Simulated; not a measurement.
# GaHf, a composed functional: a self-consistent calculation at fixed positions

Program: an electronic-structure code (development build), plane waves with its own PAW datasets. The cell is a known structure type with other elements put in, at an estimated volume. It was generated, and needn't be a real material.

## Input

Lengths are in Å, energies in eV and positions fractional. Keys for the starting density, mixing and convergence are left out.

```yaml
crystal:
  lattice:
    - [0.0, 2.604564, 2.604564]
    - [2.604564, 0.0, 2.604564]
    - [2.604564, 2.604564, 0.0]
  atoms:
    - { symbol: Ga, position: [0.0, 0.0, 0.0] }
    - { symbol: Hf, position: [0.5, 0.5, 0.5] }
kpoints:
  mp_grid: { grid: [6, 6, 6], shift: [0.0, 0.0, 0.0] }
magnetization:
  spin_polarized: false
scf:
  occupations: { method: fermi_dirac }
  lower_state_search: "off"
hamiltonian:
  pseudopotentials: { kind: paw }
  xc: { exchange: b88, correlation: none }
basis:
  ecutwfc: 420
```

## Result

- Free energy: -19390.0172 eV per cell, -9695.0086 eV per atom (its zero depends on the PAW datasets)
- Energy extrapolated to zero smearing: -19389.9986 eV per cell
- Valence electrons: 39
- k-points at the start of the run: 16
- Spin: not polarised

Electrons near each atom are the smooth valence density's integral over a sphere (radii in Å: Ga 1.40, Hf 1.40). The spheres may overlap, only waves up to 11 Å⁻¹ are summed, and the values aren't ionic charges.

| Atom | Electrons |
|---|---|
| Ga 1 | 12.76 |
| Hf 2 | 24.11 |

Long-wave Fourier components of the smooth valence density, as its integral over the cell times exp(-iG·r), in electrons:

| h k l | d, Å | Re | Im |
|---|---|---|---|
| 0 0 1 | 3.007 | -8.25 | 0.00 |
| 0 1 0 | 3.007 | -8.25 | 0.00 |
| 1 0 0 | 3.007 | -8.25 | 0.00 |
| 1 1 1 | 3.007 | -8.25 | 0.00 |
| 0 1 1 | 2.605 | 24.0 | 0.00 |
| 1 0 1 | 2.605 | 24.0 | 0.00 |
| 1 1 0 | 2.605 | 24.0 | 0.00 |
| 1 2 1 | 1.842 | 17.4 | 0.00 |
| 2 1 1 | 1.842 | 17.4 | 0.00 |
| 0 1 -1 | 1.842 | 17.4 | 0.00 |
| 1 0 -1 | 1.842 | 17.4 | 0.00 |
| 1 1 2 | 1.842 | 17.4 | 0.00 |
| 1 -1 0 | 1.842 | 17.4 | 0.00 |
| 0 1 2 | 1.571 | -3.01 | 0.00 |

This state isn't known to be the ground state.
